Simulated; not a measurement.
# Fe6As6Mn6, PBE: a self-consistent calculation at fixed positions

Program: an electronic-structure code (development build), plane waves with its own PAW datasets. The cell is a slab in vacuum. It was generated, and needn't be a real material.

## Input

Lengths are in Å, energies in eV and positions fractional. Keys for the starting density, mixing and convergence are left out.

```yaml
crystal:
  lattice:
    - [5.964052, 0.0, 0.0]
    - [0.009934, 3.673328, 0.0]
    - [0.0, 0.0, 20.174471]
  atoms:
    - { symbol: Fe, position: [0.000913, 0.967693, 0.133931] }
    - { symbol: Fe, position: [0.97888, 0.977062, 0.321698] }
    - { symbol: Fe, position: [0.013968, 0.970604, 0.509273] }
    - { symbol: Fe, position: [0.025568, 0.452774, 0.046588] }
    - { symbol: Fe, position: [0.998039, 0.49952, 0.231849] }
    - { symbol: Fe, position: [0.000334, 0.437624, 0.409997] }
    - { symbol: As, position: [0.755404, 0.020328, 0.03963] }
    - { symbol: As, position: [0.75228, 0.994176, 0.228967] }
    - { symbol: As, position: [0.77503, 0.967739, 0.420439] }
    - { symbol: As, position: [0.233194, 0.473461, 0.137025] }
    - { symbol: As, position: [0.273814, 0.440896, 0.326859] }
    - { symbol: As, position: [0.293093, 0.389004, 0.510226] }
    - { symbol: Mn, position: [0.354322, 0.018699, 0.044359] }
    - { symbol: Mn, position: [0.353588, 0.014284, 0.230265] }
    - { symbol: Mn, position: [0.333054, 0.968997, 0.40608] }
    - { symbol: Mn, position: [0.685416, 0.494818, 0.140716] }
    - { symbol: Mn, position: [0.720057, 0.467829, 0.318263] }
    - { symbol: Mn, position: [0.684492, 0.472505, 0.500832] }
kpoints:
  mp_grid: { grid: [3, 5, 1], shift: [0.0, 0.0, 0.0] }
magnetization:
  spin_polarized: false
scf:
  occupations: { method: fermi_dirac }
  lower_state_search: "off"
hamiltonian:
  pseudopotentials: { kind: paw }
  xc: pbe
basis:
  ecutwfc: 420
```

## Result

- Free energy: -79403.7066 eV per cell, -4411.3170 eV per atom (its zero depends on the PAW datasets)
- Energy extrapolated to zero smearing: -79403.0584 eV per cell
- Valence electrons: 276
- k-points at the start of the run: 8
- Spin: not polarised

Electrons near each atom are the smooth valence density's integral over a sphere (radii in Å: Fe 1.40, As 1.40, Mn 1.40). The spheres may overlap, only waves up to 11 Å⁻¹ are summed, and the values aren't ionic charges.

| Atom | Electrons |
|---|---|
| Fe 1 | 16.30 |
| Fe 2 | 16.37 |
| Fe 3 | 15.76 |
| Fe 4 | 15.97 |
| Fe 5 | 16.27 |
| Fe 6 | 16.36 |
| As 7 | 14.25 |
| As 8 | 14.71 |
| As 9 | 14.71 |
| As 10 | 14.64 |
| As 11 | 14.46 |
| As 12 | 14.17 |
| Mn 13 | 14.22 |
| Mn 14 | 14.38 |
| Mn 15 | 14.48 |
| Mn 16 | 14.39 |
| Mn 17 | 14.69 |
| Mn 18 | 14.40 |

Long-wave Fourier components of the smooth valence density, as its integral over the cell times exp(-iG·r), in electrons:

| h k l | d, Å | Re | Im |
|---|---|---|---|
| 0 0 1 | 20.174 | -25.1 | -155 |
| 0 0 2 | 10.087 | 24.7 | -7.06 |
| 0 0 3 | 6.725 | -19.3 | -41.5 |
| 1 0 0 | 5.964 | 49.2 | 3.85 |
| 1 0 1 | 5.719 | 0.46 | -29.8 |
| 1 0 -1 | 5.719 | -8.73 | 29.3 |
| 1 0 2 | 5.134 | -1.08 | -4.04 |
| 1 0 -2 | 5.134 | 5.35 | -3.23 |
| 0 0 4 | 5.044 | 21.1 | -18.1 |
| 1 0 3 | 4.462 | -4.26 | -11.0 |
| 1 0 -3 | 4.462 | 1.06 | 10.8 |
| 0 0 5 | 4.035 | -16.3 | -14.6 |
| 1 0 4 | 3.851 | -10.4 | 2.62 |
| 1 0 -4 | 3.851 | 2.23 | 12.8 |

This state isn't known to be the ground state.
